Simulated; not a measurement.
# SnLuAu, r2SCAN: a self-consistent calculation at fixed positions

Program: an electronic-structure code (development build), plane waves with its own PAW datasets. The cell matches entry 1510228 of the Crystallography Open Database, at 0.975 times its volume per atom.

## Input

Lengths are in Å, energies in eV and positions fractional. Keys for the starting density, mixing and convergence are left out.

```yaml
crystal:
  lattice:
    - [0.0, 3.25506, 3.25506]
    - [3.25506, 0.0, 3.25506]
    - [3.25506, 3.25506, 0.0]
  atoms:
    - { symbol: Sn, position: [0.0, 0.0, 0.0] }
    - { symbol: Lu, position: [0.5, 0.5, 0.5] }
    - { symbol: Au, position: [0.25, 0.25, 0.25] }
kpoints:
  mp_grid: { grid: [5, 5, 5], shift: [0.0, 0.0, 0.0] }
magnetization:
  spin_polarized: false
scf:
  occupations: { method: fermi_dirac }
  lower_state_search: "off"
hamiltonian:
  pseudopotentials: { kind: paw }
  xc: r2scan
basis:
  ecutwfc: 500
```

## Result

- Free energy: -33948.4539 eV per cell, -11316.1513 eV per atom (its zero depends on the PAW datasets)
- Energy extrapolated to zero smearing: -33948.4489 eV per cell
- Valence electrons: 58
- k-points at the start of the run: 10
- Spin: not polarised

Electrons near each atom are the smooth valence density's integral over a sphere (radii in Å: Sn 1.40, Lu 1.40, Au 1.40). The spheres may overlap, only waves up to 11 Å⁻¹ are summed, and the values aren't ionic charges.

| Atom | Electrons |
|---|---|
| Sn 1 | 12.40 |
| Lu 2 | 22.90 |
| Au 3 | 18.15 |

Long-wave Fourier components of the smooth valence density, as its integral over the cell times exp(-iG·r), in electrons:

| h k l | d, Å | Re | Im |
|---|---|---|---|
| 0 1 0 | 3.759 | -9.54 | -13.9 |
| 1 0 0 | 3.759 | -9.54 | -13.9 |
| 0 0 1 | 3.759 | -9.54 | -13.9 |
| 1 1 1 | 3.759 | -9.54 | 13.9 |
| 1 1 0 | 3.255 | 14.2 | 0.00 |
| 0 1 1 | 3.255 | 14.2 | 0.00 |
| 1 0 1 | 3.255 | 14.2 | 0.00 |
| 1 2 1 | 2.302 | 29.1 | 0.00 |
| 1 -1 0 | 2.302 | 29.1 | 0.00 |
| 2 1 1 | 2.302 | 29.1 | 0.00 |
| 0 1 -1 | 2.302 | 29.1 | 0.00 |
| 1 0 -1 | 2.302 | 29.1 | 0.00 |
| 1 1 2 | 2.302 | 29.1 | 0.00 |
| 0 2 1 | 1.963 | -7.27 | 6.67 |

This state isn't known to be the ground state.
